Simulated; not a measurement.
# I2O4Sr2V2, PBE: a self-consistent calculation at fixed positions

Program: an electronic-structure code (development build), plane waves with its own PAW datasets. The cell is a known structure type with other elements put in, then strained and with its atoms displaced. It was generated, and needn't be a real material.

## Input

Lengths are in Å, energies in eV and positions fractional. Keys for the starting density, mixing and convergence are left out.

```yaml
crystal:
  lattice:
    - [5.648398, 0.042676, 0.003187]
    - [2.775019, -6.479605, 0.004504]
    - [-0.003113, 0.002467, -5.377336]
  atoms:
    - { symbol: I, position: [0.733336, 0.50958, 0.734304] }
    - { symbol: I, position: [0.256153, 0.487249, 0.228853] }
    - { symbol: O, position: [0.237887, 0.003424, 0.020955] }
    - { symbol: O, position: [0.734401, 0.995336, 0.504881] }
    - { symbol: O, position: [0.759618, 0.010019, 0.977559] }
    - { symbol: O, position: [0.228693, 0.999025, 0.524259] }
    - { symbol: Sr, position: [0.425294, 0.185599, 0.739594] }
    - { symbol: Sr, position: [0.58137, 0.83104, 0.239688] }
    - { symbol: V, position: [0.068507, 0.866642, 0.752251] }
    - { symbol: V, position: [0.935925, 0.141071, 0.259446] }
kpoints:
  mp_grid: { grid: [4, 3, 4], shift: [0.0, 0.5, 0.5] }
magnetization:
  spin_polarized: false
scf:
  occupations: { method: fermi_dirac, width: 0.0363 }
  lower_state_search: "off"
hamiltonian:
  pseudopotentials: { kind: paw }
  xc: pbe
basis:
  ecutwfc: 420
```

## Result

- Free energy: -30214.6599 eV per cell, -3021.4660 eV per atom (its zero depends on the PAW datasets)
- Energy extrapolated to zero smearing: -30214.6185 eV per cell
- Valence electrons: 104
- k-points at the start of the run: 24
- Spin: not polarised

Electrons near each atom are the smooth valence density's integral over a sphere (radii in Å: I 1.40, O 0.95, Sr 1.40, V 1.40). The spheres may overlap, only waves up to 11 Å⁻¹ are summed, and the values aren't ionic charges.

| Atom | Electrons |
|---|---|
| I 1 | 15.13 |
| I 2 | 15.13 |
| O 3 | 5.65 |
| O 4 | 5.67 |
| O 5 | 5.66 |
| O 6 | 5.66 |
| Sr 7 | 8.37 |
| Sr 8 | 8.34 |
| V 9 | 12.05 |
| V 10 | 11.86 |

Long-wave Fourier components of the smooth valence density, as its integral over the cell times exp(-iG·r), in electrons:

| h k l | d, Å | Re | Im |
|---|---|---|---|
| 0 1 0 | 6.500 | 15.2 | -1.33 |
| 0 0 1 | 5.377 | -0.05 | 1.14 |
| 1 0 0 | 5.209 | 5.63 | -0.01 |
| 1 1 0 | 5.152 | 8.58 | 0.14 |
| 0 1 -1 | 4.145 | 4.46 | -0.27 |
| 0 1 1 | 4.141 | -5.88 | 1.13 |
| 1 0 -1 | 3.743 | 11.6 | -1.85 |
| 1 0 1 | 3.740 | -11.2 | -3.72 |
| 1 1 -1 | 3.723 | -7.75 | 0.54 |
| 1 1 1 | 3.717 | 8.39 | 4.45 |
| 1 -1 0 | 3.463 | 9.66 | 0.24 |
| 1 2 0 | 3.413 | 9.10 | -0.52 |
| 0 2 0 | 3.250 | 31.7 | 0.75 |
| 1 -1 1 | 2.912 | 43.2 | 3.14 |

This state isn't known to be the ground state.
